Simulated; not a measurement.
# Cs2S, PBE with spin-orbit coupling: a self-consistent calculation at fixed positions

Program: an electronic-structure code (development build), plane waves with its own PAW datasets. The cell is a known structure type with other elements put in, at an estimated volume. It was generated, and needn't be a real material.

## Input

Lengths are in Å, energies in eV and positions fractional. Keys for the starting density, mixing and convergence are left out.

```yaml
crystal:
  lattice:
    - [0.0, 3.869213, 3.869213]
    - [3.869213, 0.0, 3.869213]
    - [3.869213, 3.869213, 0.0]
  atoms:
    - { symbol: Cs, position: [0.25, 0.25, 0.25] }
    - { symbol: Cs, position: [0.75, 0.75, 0.75] }
    - { symbol: S, position: [0.0, 0.0, 0.0] }
kpoints:
  mp_grid: { grid: [4, 4, 4], shift: [0.0, 0.0, 0.0] }
magnetization:
  noncollinear: true
  spin_orbit: true
scf:
  occupations: { method: fermi_dirac }
hamiltonian:
  pseudopotentials: { kind: paw_fr }
  xc: pbe
basis:
  ecutwfc: 420
```

## Result

- Free energy: -12254.9618 eV per cell, -4084.9873 eV per atom (its zero depends on the PAW datasets)
- Energy extrapolated to zero smearing: -12254.9618 eV per cell
- Valence electrons: 24
- k-points at the start of the run: 8
- Spin: spinor wavefunctions, with every site's spin moment under 0.01 μB

Electrons near each atom are the smooth valence density's integral over a sphere (radii in Å: Cs 1.40, S 1.32). The spheres may overlap, only waves up to 11 Å⁻¹ are summed, and the values aren't ionic charges.

| Atom | Electrons |
|---|---|
| Cs 1 | 6.72 |
| Cs 2 | 6.72 |
| S 3 | 5.30 |

Long-wave Fourier components of the smooth valence density, as the integral over the cell of the density times exp(-iG·r), in electrons:

| h k l | d, Å | Re | Im |
|---|---|---|---|
| 0 1 0 | 4.468 | 4.56 | 0.00 |
| 1 0 0 | 4.468 | 4.56 | 0.00 |
| 0 0 1 | 4.468 | 4.56 | 0.00 |
| 1 1 1 | 4.468 | 4.56 | 0.00 |
| 0 1 1 | 3.869 | -5.15 | 0.00 |
| 1 0 1 | 3.869 | -5.15 | 0.00 |
| 1 1 0 | 3.869 | -5.15 | 0.00 |
| 0 1 -1 | 2.736 | 7.01 | 0.00 |
| 1 0 -1 | 2.736 | 7.01 | 0.00 |
| 1 2 1 | 2.736 | 7.01 | 0.00 |
| 1 -1 0 | 2.736 | 7.01 | 0.00 |
| 2 1 1 | 2.736 | 7.01 | 0.00 |
| 1 1 2 | 2.736 | 7.01 | 0.00 |
| 0 2 1 | 2.333 | 1.39 | 0.00 |

This state isn't known to be the ground state.
